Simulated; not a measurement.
# Li2CuO2, a composed functional: a self-consistent calculation at fixed positions

Program: an electronic-structure code (development build), plane waves with its own PAW datasets. The cell is strained, with displaced atoms. It was generated, and needn't be a real material.

## Input

Lengths are in Å, energies in eV and positions fractional. Keys for the starting density, mixing and convergence are left out.

```yaml
crystal:
  lattice:
    - [-0.002572, 2.831453, 0.018541]
    - [3.587389, -0.003289, -0.013279]
    - [1.809441, 1.383666, -4.601773]
  atoms:
    - { symbol: Li, position: [0.254638, 0.769279, 0.447741] }
    - { symbol: Li, position: [0.676195, 0.178859, 0.594518] }
    - { symbol: Cu, position: [0.030997, 0.500915, 0.98583], spin: 1.0 }
    - { symbol: O, position: [0.383015, 0.363523, 0.292903] }
    - { symbol: O, position: [0.591967, 0.623271, 0.710926] }
kpoints:
  mp_grid: { grid: [4, 3, 2], shift: [0, 0, 0] }
magnetization:
  spin_polarized: true
scf:
  occupations: { method: fermi_dirac }
hamiltonian:
  pseudopotentials: { kind: paw }
  xc: { preset: r2scan0, exx: 0.208 }
basis:
  ecutwfc: 500
```

## Result

The hybrid ran on the mesh above. Its free energy and density were then corrected to a 7×5×4 mesh, by adding the change that an r2SCAN run showed between the two meshes.

- Free energy: -8178.5097 eV per cell, -1635.7019 eV per atom (its zero depends on the PAW datasets)
- Valence electrons: 37
- k-points at the start of the run: 14
- Spin: collinear
- Total spin moment of the cell: about 1.0 μB

Electrons near each atom are the smooth valence density's integral over a sphere (radii in Å: Li 1.40, Cu 1.40, O 0.95). The spheres may overlap, only waves up to 11 Å⁻¹ are summed, and the values aren't ionic charges. The spin moments are the program's own, from other spheres that don't overlap.

| Atom | Electrons | Spin moment, μB |
|---|---|---|
| Li 1 | 4.39 | 0.00 |
| Li 2 | 4.16 | 0.00 |
| Cu 3 | 19.22 | 0.70 |
| O 4 | 5.75 | 0.16 |
| O 5 | 5.87 | 0.14 |

Long-wave Fourier components of the smooth valence density, as its integral over the cell times exp(-iG·r), in electrons:

| h k l | d, Å | Re | Im |
|---|---|---|---|
| 0 0 1 | 4.604 | 9.57 | 2.01 |
| 0 1 1 | 3.351 | -19.5 | -1.40 |
| 0 1 0 | 3.334 | -20.7 | 0.01 |
| 1 0 0 | 2.716 | 5.87 | -3.39 |
| 1 0 1 | 2.696 | 9.63 | -1.75 |
| 0 1 2 | 2.341 | -7.34 | -1.88 |
| 0 1 -1 | 2.324 | -8.21 | 0.92 |
| 0 0 2 | 2.302 | 8.00 | 1.86 |
| 1 -1 0 | 2.224 | -8.41 | 2.41 |
| 1 1 1 | 2.221 | -8.83 | 1.30 |
| 1 0 -1 | 2.095 | 18.5 | -2.14 |
| 1 0 2 | 2.068 | 20.0 | 0.06 |
| 1 -1 -1 | 2.015 | -8.94 | 3.61 |
| 1 1 0 | 2.005 | -8.20 | 3.29 |

This state isn't known to be the ground state.
